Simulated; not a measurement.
# Na4S2O6, r2SCAN: a self-consistent calculation at fixed positions

Program: an electronic-structure code (development build), plane waves with its own PAW datasets. The cell is a slab in vacuum. It was generated, and needn't be a real material.

## Input

Lengths are in Å, energies in eV and positions fractional. Keys for the starting density, mixing and convergence are left out.

```yaml
crystal:
  lattice:
    - [5.350897, 0.0, 0.0]
    - [-2.626445, -7.646589, 0.0]
    - [0.0, 0.0, 19.7546728]
  atoms:
    - { symbol: Na, position: [0.086599, 0.906529, 0.45263431] }
    - { symbol: Na, position: [0.283414, 0.21544, 0.54426633] }
    - { symbol: Na, position: [0.433074, 0.561932, 0.45994387] }
    - { symbol: Na, position: [0.760413, 0.224007, 0.44958508] }
    - { symbol: S, position: [0.565624, 0.876204, 0.54781752] }
    - { symbol: S, position: [0.910686, 0.548173, 0.54424821] }
    - { symbol: O, position: [0.378302, 0.954239, 0.53993653] }
    - { symbol: O, position: [0.805906, 0.995044, 0.52602655] }
    - { symbol: O, position: [0.331063, 0.214231, 0.43027794] }
    - { symbol: O, position: [0.112808, 0.473544, 0.536096] }
    - { symbol: O, position: [0.656441, 0.422794, 0.56972206] }
    - { symbol: O, position: [0.856227, 0.582938, 0.48047903] }
kpoints:
  mp_grid: { grid: [4, 3, 1], shift: [0.5, 0.0, 0.0] }
magnetization:
  spin_polarized: false
scf:
  occupations: { method: fermi_dirac }
  lower_state_search: "off"
hamiltonian:
  pseudopotentials: { kind: paw }
  xc: r2scan
efield:
  axis: 3
  dipole_correction: true
  amplitude: -0.189
basis:
  ecutwfc: 500
```

## Result

- Free energy: -11174.4090 eV per cell, -931.2008 eV per atom (its zero depends on the PAW datasets)
- Energy extrapolated to zero smearing: -11174.2794 eV per cell
- Valence electrons: 84
- k-points at the start of the run: 6
- Spin: not polarised

Electrons near each atom are the smooth valence density's integral over a sphere (radii in Å: Na 1.40, S 1.32, O 0.95). The spheres may overlap, only waves up to 11 Å⁻¹ are summed, and the values aren't ionic charges.

| Atom | Electrons |
|---|---|
| Na 1 | 8.30 |
| Na 2 | 8.40 |
| Na 3 | 8.32 |
| Na 4 | 8.24 |
| S 5 | 8.61 |
| S 6 | 10.01 |
| O 7 | 6.12 |
| O 8 | 6.05 |
| O 9 | 5.47 |
| O 10 | 6.08 |
| O 11 | 5.93 |
| O 12 | 6.21 |

Long-wave Fourier components of the smooth valence density, as its integral over the cell times exp(-iG·r), in electrons:

| h k l | d, Å | Re | Im |
|---|---|---|---|
| 0 0 1 | 19.755 | -79.6 | 1.38 |
| 0 0 2 | 9.877 | 67.4 | -2.46 |
| 0 1 0 | 7.647 | -2.39 | -8.56 |
| 0 1 1 | 7.131 | 1.09 | 6.01 |
| 0 1 -1 | 7.131 | 3.30 | 9.09 |
| 0 0 3 | 6.585 | -49.7 | 3.02 |
| 0 1 2 | 6.046 | -0.03 | -2.38 |
| 0 1 -2 | 6.046 | -3.32 | -7.18 |
| 1 0 0 | 5.061 | -2.19 | -1.55 |
| 1 -1 0 | 5.040 | 1.77 | -10.5 |
| 0 1 3 | 4.990 | -0.25 | -1.21 |
| 0 1 -3 | 4.990 | 2.31 | 3.05 |
| 0 0 4 | 4.939 | 29.7 | -3.01 |
| 1 0 1 | 4.902 | 0.33 | 0.23 |

This state isn't known to be the ground state.
